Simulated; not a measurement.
# Ca8Zn4, PBE: a self-consistent calculation at fixed positions

Program: an electronic-structure code (development build), plane waves with its own PAW datasets. The cell is a known structure type with other elements put in, then strained and with its atoms displaced. It was generated, and needn't be a real material.

## Input

Lengths are in Å, energies in eV and positions fractional. Keys for the starting density, mixing and convergence are left out.

```yaml
crystal:
  lattice:
    - [6.89284, 0.001592, -0.001222]
    - [0.001176, 5.087605, -0.00559]
    - [-0.001678, -0.010396, 9.454254]
  atoms:
    - { symbol: Ca, position: [0.045374, 0.247929, 0.700599] }
    - { symbol: Ca, position: [0.461195, 0.757179, 0.20646] }
    - { symbol: Ca, position: [0.529911, 0.251641, 0.794223] }
    - { symbol: Ca, position: [0.957861, 0.747824, 0.297216] }
    - { symbol: Zn, position: [0.224359, 0.248898, 0.38452] }
    - { symbol: Zn, position: [0.276033, 0.74667, 0.880872] }
    - { symbol: Zn, position: [0.730472, 0.252977, 0.115452] }
    - { symbol: Zn, position: [0.772349, 0.749225, 0.61117] }
    - { symbol: Ca, position: [0.176437, 0.256503, 0.062363] }
    - { symbol: Ca, position: [0.315096, 0.756781, 0.572574] }
    - { symbol: Ca, position: [0.667418, 0.234262, 0.438331] }
    - { symbol: Ca, position: [0.825636, 0.752204, 0.926624] }
kpoints:
  mp_grid: { grid: [3, 4, 2], shift: [0.5, 0.0, 0.0] }
magnetization:
  spin_polarized: false
scf:
  occupations: { method: fermi_dirac }
  lower_state_search: "off"
hamiltonian:
  pseudopotentials: { kind: paw }
  xc: pbe
basis:
  ecutwfc: 420
```

## Result

- Free energy: -27812.6282 eV per cell, -2317.7190 eV per atom (its zero depends on the PAW datasets)
- Energy extrapolated to zero smearing: -27812.4292 eV per cell
- Valence electrons: 128
- k-points at the start of the run: 14
- Spin: not polarised

Electrons near each atom are the smooth valence density's integral over a sphere (radii in Å: Ca 1.40, Zn 1.40). The spheres may overlap, only waves up to 11 Å⁻¹ are summed, and the values aren't ionic charges.

| Atom | Electrons |
|---|---|
| Ca 1 | 8.44 |
| Ca 2 | 8.41 |
| Ca 3 | 8.43 |
| Ca 4 | 8.42 |
| Zn 5 | 11.13 |
| Zn 6 | 11.15 |
| Zn 7 | 11.11 |
| Zn 8 | 11.13 |
| Ca 9 | 8.47 |
| Ca 10 | 8.49 |
| Ca 11 | 8.48 |
| Ca 12 | 8.46 |

Long-wave Fourier components of the smooth valence density, as its integral over the cell times exp(-iG·r), in electrons:

| h k l | d, Å | Re | Im |
|---|---|---|---|
| 0 0 1 | 9.454 | -0.92 | 1.08 |
| 1 0 0 | 6.893 | 0.01 | -1.03 |
| 1 0 -1 | 5.571 | -1.61 | 0.16 |
| 1 0 1 | 5.569 | 0.86 | -0.42 |
| 0 1 0 | 5.088 | 0.76 | 0.03 |
| 0 0 2 | 4.727 | -0.32 | 0.02 |
| 0 1 -1 | 4.484 | 9.43 | -0.02 |
| 0 1 1 | 4.476 | -12.2 | -0.58 |
| 1 1 0 | 4.094 | -1.52 | 0.71 |
| 1 -1 0 | 4.092 | 0.08 | 0.15 |
| 1 0 -2 | 3.899 | -15.4 | 1.40 |
| 1 0 2 | 3.898 | 16.8 | 0.81 |
| 1 1 -1 | 3.760 | 9.12 | -1.23 |
| 1 -1 1 | 3.758 | -7.74 | 1.42 |

This state isn't known to be the ground state.
